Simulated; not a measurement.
# NaBr, HSE06: a self-consistent calculation at fixed positions

Program: an electronic-structure code (development build), plane waves with its own PAW datasets. The cell matches entry 9007466 of the Crystallography Open Database, at 0.955 times its volume per atom.

## Input

Lengths are in Å, energies in eV and positions fractional. Keys for the starting density, mixing and convergence are left out.

```yaml
crystal:
  lattice:
    - [0.0, 2.953353, 2.953353]
    - [2.953353, 0.0, 2.953353]
    - [2.953353, 2.953353, 0.0]
  atoms:
    - { symbol: Na, position: [0.0, 0.0, 0.0] }
    - { symbol: Br, position: [0.5, 0.5, 0.5] }
kpoints:
  mp_grid: { grid: [3, 3, 3], shift: [0, 0, 0] }
magnetization:
  spin_polarized: false
scf:
  occupations: { method: fermi_dirac }
hamiltonian:
  pseudopotentials: { kind: paw }
  xc: hse06
basis:
  ecutwfc: 420
```

## Result

The hybrid ran on the mesh above. Its free energy and density were then corrected to a 5×5×5 mesh, by adding the change that a PBE run showed between the two meshes.

- Free energy: -4274.9378 eV per cell, -2137.4689 eV per atom (its zero depends on the PAW datasets)
- Valence electrons: 16
- k-points at the start of the run: 4
- Spin: not polarised

Electrons near each atom are the smooth valence density's integral over a sphere (radii in Å: Na 1.40, Br 1.40). The spheres may overlap, only waves up to 11 Å⁻¹ are summed, and the values aren't ionic charges.

| Atom | Electrons |
|---|---|
| Na 1 | 8.24 |
| Br 2 | 6.15 |

Long-wave Fourier components of the smooth valence density, as its integral over the cell times exp(-iG·r), in electrons:

| h k l | d, Å | Re | Im |
|---|---|---|---|
| 0 1 0 | 3.410 | 3.38 | 0.00 |
| 1 0 0 | 3.410 | 3.38 | 0.00 |
| 0 0 1 | 3.410 | 3.38 | 0.00 |
| 1 1 1 | 3.410 | 3.38 | 0.00 |
| 0 1 1 | 2.953 | 9.42 | 0.00 |
| 1 0 1 | 2.953 | 9.42 | 0.00 |
| 1 1 0 | 2.953 | 9.42 | 0.00 |
| 0 1 -1 | 2.088 | 6.44 | 0.00 |
| 1 0 -1 | 2.088 | 6.44 | 0.00 |
| 1 1 2 | 2.088 | 6.44 | 0.00 |
| 1 2 1 | 2.088 | 6.44 | 0.00 |
| 1 -1 0 | 2.088 | 6.44 | 0.00 |
| 2 1 1 | 2.088 | 6.44 | 0.00 |
| 0 2 1 | 1.781 | 4.58 | 0.00 |

This state isn't known to be the ground state.
